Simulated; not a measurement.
# Ge2Si2La, PBE: a self-consistent calculation at fixed positions

Program: an electronic-structure code (development build), plane waves with its own PAW datasets. The cell is a known structure type with other elements put in, then strained and with its atoms displaced. It was generated, and needn't be a real material.

## Input

Lengths are in Å, energies in eV and positions fractional. Keys for the starting density, mixing and convergence are left out.

```yaml
crystal:
  lattice:
    - [-0.00109, 4.401648, 0.03823]
    - [4.339551, -0.00109, -0.02135]
    - [2.195675, 2.152926, -5.426498]
  atoms:
    - { symbol: Ge, position: [0.794547, 0.287445, 0.492201] }
    - { symbol: Ge, position: [0.225691, 0.74007, 0.518114] }
    - { symbol: Si, position: [0.415089, 0.402202, 0.219131] }
    - { symbol: Si, position: [0.641091, 0.636205, 0.738461] }
    - { symbol: La, position: [0.958395, 0.000132, 0.992399] }
kpoints:
  mp_grid: { grid: [5, 5, 4], shift: [0.0, 0.0, 0.5] }
magnetization:
  spin_polarized: false
scf:
  occupations: { method: fermi_dirac }
  lower_state_search: "off"
hamiltonian:
  pseudopotentials: { kind: paw }
  xc: pbe
basis:
  ecutwfc: 420
```

## Result

- Free energy: -16112.1971 eV per cell, -3222.4394 eV per atom (its zero depends on the PAW datasets)
- Energy extrapolated to zero smearing: -16112.1476 eV per cell
- Valence electrons: 47
- k-points at the start of the run: 50
- Spin: not polarised

Electrons near each atom are the smooth valence density's integral over a sphere (radii in Å: Ge 1.40, Si 1.40, La 1.40). The spheres may overlap, only waves up to 11 Å⁻¹ are summed, and the values aren't ionic charges.

| Atom | Electrons |
|---|---|
| Ge 1 | 13.00 |
| Ge 2 | 13.00 |
| Si 3 | 3.26 |
| Si 4 | 3.46 |
| La 5 | 8.21 |

Long-wave Fourier components of the smooth valence density, as its integral over the cell times exp(-iG·r), in electrons:

| h k l | d, Å | Re | Im |
|---|---|---|---|
| 0 0 1 | 5.434 | -16.3 | 1.21 |
| 1 0 0 | 4.104 | 7.63 | 1.87 |
| 1 0 1 | 4.055 | -0.09 | 2.30 |
| 0 1 1 | 4.044 | 4.64 | 0.08 |
| 0 1 0 | 4.016 | -0.28 | 0.66 |
| 1 -1 0 | 3.091 | -13.3 | 0.51 |
| 1 1 1 | 3.089 | -12.3 | 4.34 |
| 1 0 -1 | 2.821 | -0.99 | 0.59 |
| 0 1 2 | 2.795 | 4.83 | 0.47 |
| 1 0 2 | 2.773 | 5.28 | 1.18 |
| 0 1 -1 | 2.768 | 8.57 | -0.65 |
| 0 0 2 | 2.717 | 19.7 | -1.27 |
| 1 -1 -1 | 2.709 | 21.2 | 1.65 |
| 1 1 0 | 2.692 | 20.0 | -1.78 |

This state isn't known to be the ground state.
